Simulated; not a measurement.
# Pb2Pd4Se4, LDA: a self-consistent calculation at fixed positions

Program: an electronic-structure code (development build), plane waves with its own PAW datasets. The cell is a known structure type with other elements put in, at an estimated volume. It was generated, and needn't be a real material.

## Input

Lengths are in Å, energies in eV and positions fractional. Keys for the starting density, mixing and convergence are left out.

```yaml
crystal:
  lattice:
    - [6.991276, 0.0, 0.0]
    - [0.0, 8.823722, 0.0]
    - [0.0, 0.0, 4.024154]
  atoms:
    - { symbol: Pb, position: [0.5, 0.5, 0.0] }
    - { symbol: Pb, position: [0.0, 0.0, 0.0] }
    - { symbol: Pd, position: [0.39222, 0.83311, 0.5] }
    - { symbol: Pd, position: [0.60778, 0.16689, 0.5] }
    - { symbol: Pd, position: [0.89222, 0.66689, 0.5] }
    - { symbol: Pd, position: [0.10778, 0.33311, 0.5] }
    - { symbol: Se, position: [0.23025, 0.59445, 0.0] }
    - { symbol: Se, position: [0.76975, 0.40555, 0.0] }
    - { symbol: Se, position: [0.73025, 0.90555, 0.0] }
    - { symbol: Se, position: [0.26975, 0.09445, 0.0] }
kpoints:
  mp_grid: { grid: [3, 2, 5], shift: [0.5, 0.5, 0.5] }
magnetization:
  spin_polarized: false
scf:
  occupations: { method: fermi_dirac }
  lower_state_search: "off"
hamiltonian:
  pseudopotentials: { kind: paw }
  xc: lda
basis:
  ecutwfc: 420
```

## Result

- Free energy: -72099.5716 eV per cell, -7209.9572 eV per atom (its zero depends on the PAW datasets)
- Energy extrapolated to zero smearing: -72099.5028 eV per cell
- Valence electrons: 164
- k-points at the start of the run: 6
- Spin: not polarised

Electrons near each atom are the smooth valence density's integral over a sphere (radii in Å: Pb 1.40, Pd 1.40, Se 1.40). The spheres may overlap, only waves up to 11 Å⁻¹ are summed, and the values aren't ionic charges.

| Atom | Electrons |
|---|---|
| Pb 1 | 12.87 |
| Pb 2 | 12.87 |
| Pd 3 | 16.95 |
| Pd 4 | 16.95 |
| Pd 5 | 16.95 |
| Pd 6 | 16.95 |
| Se 7 | 15.39 |
| Se 8 | 15.39 |
| Se 9 | 15.39 |
| Se 10 | 15.39 |

Long-wave Fourier components of the smooth valence density, as its integral over the cell times exp(-iG·r), in electrons:

| h k l | d, Å | Re | Im |
|---|---|---|---|
| 1 1 0 | 5.480 | -7.87 | 0.00 |
| 1 -1 0 | 5.480 | -7.87 | 0.00 |
| 0 2 0 | 4.412 | 10.4 | 0.00 |
| 0 0 1 | 4.024 | 13.5 | 0.00 |
| 1 2 0 | 3.731 | -15.9 | 0.00 |
| 1 -2 0 | 3.731 | 15.9 | 0.00 |
| 2 0 0 | 3.496 | -18.1 | 0.00 |
| 2 1 0 | 3.250 | -35.9 | 0.00 |
| 2 -1 0 | 3.250 | 35.9 | 0.00 |
| 1 1 1 | 3.244 | 30.7 | 0.00 |
| 1 1 -1 | 3.244 | 30.7 | 0.00 |
| 1 -1 1 | 3.244 | 30.7 | 0.00 |
| 1 -1 -1 | 3.244 | 30.7 | 0.00 |
| 0 2 1 | 2.973 | 54.3 | 0.00 |

This state isn't known to be the ground state.
